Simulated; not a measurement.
# Pt20Na10, RPBE: a self-consistent calculation at fixed positions

Program: an electronic-structure code (development build), plane waves with its own PAW datasets. The cell is a slab in vacuum. It was generated, and needn't be a real material.

## Input

Lengths are in Å, energies in eV and positions fractional. Keys for the starting density, mixing and convergence are left out.

```yaml
crystal:
  lattice:
    - [5.307819, 0.0, 0.0]
    - [-3.0891, -4.279091, 0.0]
    - [0.0, 0.0, 38.38523547]
  atoms:
    - { symbol: Pt, position: [0.68764, 0.304124, 0.28062009] }
    - { symbol: Pt, position: [0.051767, 0.987968, 0.39773022] }
    - { symbol: Pt, position: [0.3675, 0.681911, 0.50831358] }
    - { symbol: Pt, position: [0.709386, 0.360377, 0.62219558] }
    - { symbol: Pt, position: [0.03815, 0.013651, 0.74210203] }
    - { symbol: Pt, position: [0.2008, 0.850992, 0.28008339] }
    - { symbol: Pt, position: [0.561115, 0.498633, 0.3909232] }
    - { symbol: Pt, position: [0.913757, 0.191234, 0.50702515] }
    - { symbol: Pt, position: [0.231895, 0.866224, 0.6224018] }
    - { symbol: Pt, position: [0.600993, 0.58729, 0.73739069] }
    - { symbol: Pt, position: [0.676164, 0.806879, 0.27900558] }
    - { symbol: Pt, position: [0.089639, 0.523476, 0.39833919] }
    - { symbol: Pt, position: [0.366403, 0.169529, 0.51490558] }
    - { symbol: Pt, position: [0.711408, 0.854195, 0.62891007] }
    - { symbol: Pt, position: [0.041743, 0.533301, 0.73890738] }
    - { symbol: Pt, position: [0.48587, 0.964748, 0.22143931] }
    - { symbol: Pt, position: [0.886513, 0.615867, 0.33785852] }
    - { symbol: Pt, position: [0.205397, 0.340105, 0.45383797] }
    - { symbol: Pt, position: [0.53806, 0.011257, 0.56149635] }
    - { symbol: Pt, position: [0.869405, 0.689299, 0.68540558] }
    - { symbol: Na, position: [0.183067, 0.323106, 0.23635414] }
    - { symbol: Na, position: [0.552048, 0.995458, 0.34753853] }
    - { symbol: Na, position: [0.889777, 0.702075, 0.46690122] }
    - { symbol: Na, position: [0.204517, 0.322397, 0.57840817] }
    - { symbol: Na, position: [0.588017, 0.053287, 0.69471633] }
    - { symbol: Na, position: [0.186377, 0.291891, 0.3256034] }
    - { symbol: Na, position: [0.547058, 0.013459, 0.43396328] }
    - { symbol: Na, position: [0.828036, 0.640291, 0.55070945] }
    - { symbol: Na, position: [0.262151, 0.373756, 0.66822674] }
    - { symbol: Na, position: [0.589177, 0.07641, 0.77856069] }
kpoints:
  mp_grid: { grid: [4, 4, 1], shift: [0.5, 0.5, 0.0] }
magnetization:
  spin_polarized: false
scf:
  occupations: { method: fermi_dirac, width: 0.0954 }
  lower_state_search: "off"
hamiltonian:
  pseudopotentials: { kind: paw }
  xc: rpbe
efield:
  axis: 3
  dipole_correction: true
  amplitude: -0.276
basis:
  ecutwfc: 420
```

## Result

- Free energy: -265623.5288 eV per cell, -8854.1176 eV per atom (its zero depends on the PAW datasets)
- Energy extrapolated to zero smearing: -265623.3016 eV per cell
- Valence electrons: 450
- k-points at the start of the run: 8
- Spin: not polarised

Electrons near each atom are the smooth valence density's integral over a sphere (radii in Å: Pt 1.40, Na 1.40). The spheres may overlap, only waves up to 11 Å⁻¹ are summed, and the values aren't ionic charges.

| Atom | Electrons |
|---|---|
| Pt 1 | 17.39 |
| Pt 2 | 17.33 |
| Pt 3 | 17.51 |
| Pt 4 | 17.29 |
| Pt 5 | 17.63 |
| Pt 6 | 17.40 |
| Pt 7 | 17.35 |
| Pt 8 | 17.55 |
| Pt 9 | 17.28 |
| Pt 10 | 17.79 |
| Pt 11 | 17.04 |
| Pt 12 | 17.17 |
| Pt 13 | 17.33 |
| Pt 14 | 17.09 |
| Pt 15 | 17.15 |
| Pt 16 | 16.89 |
| Pt 17 | 17.15 |
| Pt 18 | 17.28 |
| Pt 19 | 17.28 |
| Pt 20 | 17.31 |
| Na 21 | 8.36 |
| Na 22 | 8.50 |
| Na 23 | 8.47 |
| Na 24 | 8.45 |
| Na 25 | 8.48 |
| Na 26 | 8.45 |
| Na 27 | 8.50 |
| Na 28 | 8.53 |
| Na 29 | 8.51 |
| Na 30 | 8.36 |

Long-wave Fourier components of the smooth valence density, as its integral over the cell times exp(-iG·r), in electrons:

| h k l | d, Å | Re | Im |
|---|---|---|---|
| 0 0 1 | 38.385 | -243 | -2.98 |
| 0 0 2 | 19.193 | -55.4 | -0.56 |
| 0 0 3 | 12.795 | 61.4 | -0.34 |
| 0 0 4 | 9.596 | 56.9 | 1.92 |
| 0 0 5 | 7.677 | -25.7 | 4.69 |
| 0 0 6 | 6.397 | -47.0 | -4.88 |
| 0 0 7 | 5.484 | -1.39 | 3.26 |
| 0 0 8 | 4.798 | 72.9 | -28.3 |
| 1 -1 0 | 4.712 | -10.4 | -15.3 |
| 1 -1 1 | 4.677 | 2.01 | 17.3 |
| 1 -1 -1 | 4.677 | -7.60 | -11.5 |
| 1 -1 2 | 4.576 | 6.67 | 40.4 |
| 1 -1 -2 | 4.576 | 8.29 | 11.9 |
| 1 -1 3 | 4.422 | 14.2 | -86.0 |

This state isn't known to be the ground state.
